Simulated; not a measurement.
# Sb2Te4Sn, r2SCAN: a self-consistent calculation at fixed positions

Program: an electronic-structure code (development build), plane waves with its own PAW datasets. The cell is a known structure type with other elements put in, at an estimated volume, with no exact symmetry. It was generated, and needn't be a real material.

## Input

Lengths are in Å, energies in eV and positions fractional. Keys for the starting density, mixing and convergence are left out.

```yaml
crystal:
  lattice:
    - [4.26033454, 0.14488676, 0.03955065]
    - [-2.00469141, 3.78051412, -0.04472542]
    - [-1.96078956, 1.11896113, 14.08727569]
  atoms:
    - { symbol: Sb, position: [0.465773, 0.662261, 0.290645] }
    - { symbol: Sb, position: [0.581051, 0.417924, 0.70588] }
    - { symbol: Te, position: [0.131411, 0.839534, 0.448832] }
    - { symbol: Te, position: [0.789499, 0.124327, 0.562249] }
    - { symbol: Sn, position: [0.02681, 0.013217, 0.00074] }
    - { symbol: Te, position: [0.264513, 0.667089, 0.852167] }
    - { symbol: Te, position: [0.742207, 0.283727, 0.140437] }
kpoints:
  mp_grid: { grid: [5, 5, 2], shift: [0.0, 0.0, 0.5] }
magnetization:
  spin_polarized: false
scf:
  occupations: { method: fermi_dirac }
  lower_state_search: "off"
hamiltonian:
  pseudopotentials: { kind: paw }
  xc: r2scan
basis:
  ecutwfc: 500
```

## Result

- Free energy: -47015.4300 eV per cell, -6716.4900 eV per atom (its zero depends on the PAW datasets)
- Energy extrapolated to zero smearing: -47015.3919 eV per cell
- Valence electrons: 108
- k-points at the start of the run: 25
- Spin: not polarised

Electrons near each atom are the smooth valence density's integral over a sphere (radii in Å: Sb 1.40, Te 1.40, Sn 1.40). The spheres may overlap, only waves up to 11 Å⁻¹ are summed, and the values aren't ionic charges.

| Atom | Electrons |
|---|---|
| Sb 1 | 12.83 |
| Sb 2 | 12.86 |
| Te 3 | 14.03 |
| Te 4 | 14.06 |
| Sn 5 | 12.01 |
| Te 6 | 14.01 |
| Te 7 | 14.02 |

Long-wave Fourier components of the smooth valence density, as the integral over the cell of the density times exp(-iG·r), in electrons:

| h k l | d, Å | Re | Im |
|---|---|---|---|
| 0 0 1 | 14.113 | -4.01 | 1.31 |
| 0 0 2 | 7.056 | 4.12 | -2.40 |
| 0 0 3 | 4.704 | -7.23 | 0.04 |
| 0 1 0 | 3.835 | 1.01 | 3.28 |
| 1 0 0 | 3.820 | -1.03 | 3.85 |
| 0 1 1 | 3.775 | -1.05 | -9.37 |
| 1 0 -1 | 3.764 | 0.08 | -3.50 |
| 0 1 -1 | 3.631 | -7.39 | 0.49 |
| 1 0 1 | 3.615 | 7.40 | -4.75 |
| 1 -1 -1 | 3.601 | -0.75 | 0.84 |
| 1 -1 0 | 3.583 | -9.60 | 2.38 |
| 0 0 4 | 3.528 | 2.85 | -1.91 |
| 0 1 2 | 3.484 | -3.61 | -5.53 |
| 1 0 -2 | 3.478 | -3.24 | -3.59 |

This state isn't known to be the ground state.
